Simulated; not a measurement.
# Sr3Cr2O8, a composed functional: a self-consistent calculation at fixed positions

Program: an electronic-structure code (development build), plane waves with its own PAW datasets. The cell is a known structure type with other elements put in, then strained and with its atoms displaced. It was generated, and needn't be a real material.

## Input

Lengths are in Å, energies in eV and positions fractional. Keys for the starting density, mixing and convergence are left out.

```yaml
crystal:
  lattice:
    - [5.673259, 0.035934, 0.222767]
    - [-2.80551, 4.982379, -0.256499]
    - [-2.549807, 1.44087, 6.79874]
  atoms:
    - { symbol: Sr, position: [0.007705, 0.021019, 0.99006] }
    - { symbol: Sr, position: [0.209618, 0.79696, 0.599729] }
    - { symbol: Sr, position: [0.751612, 0.178255, 0.387208] }
    - { symbol: Cr, position: [0.406999, 0.580244, 0.221834] }
    - { symbol: Cr, position: [0.578485, 0.40734, 0.778549] }
    - { symbol: O, position: [0.722933, 0.285337, 0.698992] }
    - { symbol: O, position: [0.742511, 0.783773, 0.694247] }
    - { symbol: O, position: [0.236958, 0.28162, 0.696813] }
    - { symbol: O, position: [0.249832, 0.74461, 0.300335] }
    - { symbol: O, position: [0.753825, 0.721923, 0.286935] }
    - { symbol: O, position: [0.28741, 0.227576, 0.304759] }
    - { symbol: O, position: [0.330716, 0.653678, 0.977881] }
    - { symbol: O, position: [0.689279, 0.329801, 0.009483] }
kpoints:
  mp_grid: { grid: [4, 4, 3], shift: [0.5, 0.5, 0.0] }
magnetization:
  spin_polarized: false
scf:
  occupations: { method: fermi_dirac }
  lower_state_search: "off"
hamiltonian:
  pseudopotentials: { kind: paw }
  xc: { exchange: { pbe: 0.87, slater: 0.13 }, correlation: pbe }
basis:
  ecutwfc: 420
```

## Result

- Free energy: -21841.1837 eV per cell, -1680.0911 eV per atom (its zero depends on the PAW datasets)
- Energy extrapolated to zero smearing: -21841.0028 eV per cell
- Valence electrons: 106
- k-points at the start of the run: 24
- Spin: not polarised

Electrons near each atom are the smooth valence density's integral over a sphere (radii in Å: Sr 1.40, Cr 1.40, O 0.95). The spheres may overlap, only waves up to 11 Å⁻¹ are summed, and the values aren't ionic charges.

| Atom | Electrons |
|---|---|
| Sr 1 | 7.98 |
| Sr 2 | 8.01 |
| Sr 3 | 7.99 |
| Cr 4 | 15.54 |
| Cr 5 | 16.33 |
| O 6 | 5.76 |
| O 7 | 5.60 |
| O 8 | 5.70 |
| O 9 | 5.61 |
| O 10 | 5.67 |
| O 11 | 5.65 |
| O 12 | 5.64 |
| O 13 | 5.70 |

Long-wave Fourier components of the smooth valence density, as its integral over the cell times exp(-iG·r), in electrons:

| h k l | d, Å | Re | Im |
|---|---|---|---|
| 0 0 1 | 6.933 | 0.47 | 0.22 |
| 0 1 0 | 4.923 | -15.0 | -1.39 |
| 1 0 0 | 4.867 | -17.6 | -0.68 |
| 1 -1 -1 | 4.660 | -10.3 | 0.95 |
| 1 -1 0 | 4.602 | 10.2 | -1.26 |
| 1 0 -1 | 4.407 | 10.0 | -0.50 |
| 0 1 1 | 4.400 | 7.31 | -2.30 |
| 0 1 -1 | 3.714 | -18.4 | -0.55 |
| 1 0 1 | 3.662 | -14.1 | 1.29 |
| 0 0 2 | 3.467 | -25.0 | 0.77 |
| 1 -1 -2 | 3.400 | -19.6 | 2.98 |
| 1 -1 1 | 3.334 | 22.1 | 3.00 |
| 1 0 -2 | 3.126 | 22.3 | 0.99 |
| 0 1 2 | 3.106 | 23.2 | 1.28 |

This state isn't known to be the ground state.
